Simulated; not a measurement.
# RbAlMo2O8, LDA with spin-orbit coupling: a self-consistent calculation at fixed positions

Program: an electronic-structure code (development build), plane waves with its own PAW datasets. The cell is a known structure type with other elements put in, at an estimated volume. It was generated, and needn't be a real material.

## Input

Lengths are in Å, energies in eV and positions fractional. Keys for the starting density, mixing and convergence are left out.

```yaml
crystal:
  lattice:
    - [5.453009, 0.0, 0.0]
    - [-2.726505, 4.722447, 0.0]
    - [0.0, 0.0, 7.895124]
  atoms:
    - { symbol: Rb, position: [0.0, 0.0, 0.0] }
    - { symbol: Al, position: [0.0, 0.0, 0.5] }
    - { symbol: Mo, position: [0.33333, 0.66667, 0.70401] }
    - { symbol: Mo, position: [0.66667, 0.33333, 0.29599] }
    - { symbol: O, position: [0.33333, 0.66667, 0.9182] }
    - { symbol: O, position: [0.66667, 0.33333, 0.0818] }
    - { symbol: O, position: [0.1585, 0.317, 0.6377] }
    - { symbol: O, position: [0.683, 0.8415, 0.6377] }
    - { symbol: O, position: [0.1585, 0.8415, 0.6377] }
    - { symbol: O, position: [0.317, 0.1585, 0.3623] }
    - { symbol: O, position: [0.8415, 0.683, 0.3623] }
    - { symbol: O, position: [0.8415, 0.1585, 0.3623] }
kpoints:
  mp_grid: { grid: [4, 4, 3], shift: [0.0, 0.0, 0.0] }
magnetization:
  noncollinear: true
  spin_orbit: true
scf:
  occupations: { method: gaussian, width: 0.189 }
hamiltonian:
  pseudopotentials: { kind: paw_fr }
  xc: lda
basis:
  ecutwfc: 420
```

## Result

- Free energy: -17820.6881 eV per cell, -1485.0573 eV per atom (its zero depends on the PAW datasets)
- Energy extrapolated to zero smearing: -17820.6881 eV per cell
- Valence electrons: 88
- k-points at the start of the run: 9
- Spin: spinor wavefunctions, with every site's spin moment under 0.01 μB

Electrons near each atom are the smooth valence density's integral over a sphere (radii in Å: Rb 1.40, Al 1.40, Mo 1.40, O 0.95). The spheres may overlap, only waves up to 11 Å⁻¹ are summed, and the values aren't ionic charges.

| Atom | Electrons |
|---|---|
| Rb 1 | 7.42 |
| Al 2 | 4.31 |
| Mo 3 | 15.03 |
| Mo 4 | 15.03 |
| O 5 | 5.74 |
| O 6 | 5.74 |
| O 7 | 5.84 |
| O 8 | 5.84 |
| O 9 | 5.84 |
| O 10 | 5.84 |
| O 11 | 5.84 |
| O 12 | 5.84 |

Long-wave Fourier components of the smooth valence density, as its integral over the cell times exp(-iG·r), in electrons:

| h k l | d, Å | Re | Im |
|---|---|---|---|
| 0 0 1 | 7.895 | -14.0 | 0.00 |
| 0 1 0 | 4.722 | -0.82 | 0.00 |
| 1 -1 0 | 4.722 | -0.82 | 0.00 |
| 1 0 0 | 4.722 | -0.82 | 0.00 |
| 0 1 1 | 4.053 | -28.1 | 0.00 |
| 0 1 -1 | 4.053 | 24.5 | 0.00 |
| 1 0 1 | 4.053 | 24.5 | 0.00 |
| 1 0 -1 | 4.053 | -28.1 | 0.00 |
| 1 -1 1 | 4.053 | -28.1 | 0.00 |
| 1 -1 -1 | 4.053 | 24.5 | 0.00 |
| 0 0 2 | 3.948 | -8.76 | 0.00 |
| 0 1 2 | 3.029 | 15.0 | 0.00 |
| 0 1 -2 | 3.029 | 0.34 | 0.00 |
| 1 0 2 | 3.029 | 0.34 | 0.00 |

This state isn't known to be the ground state.
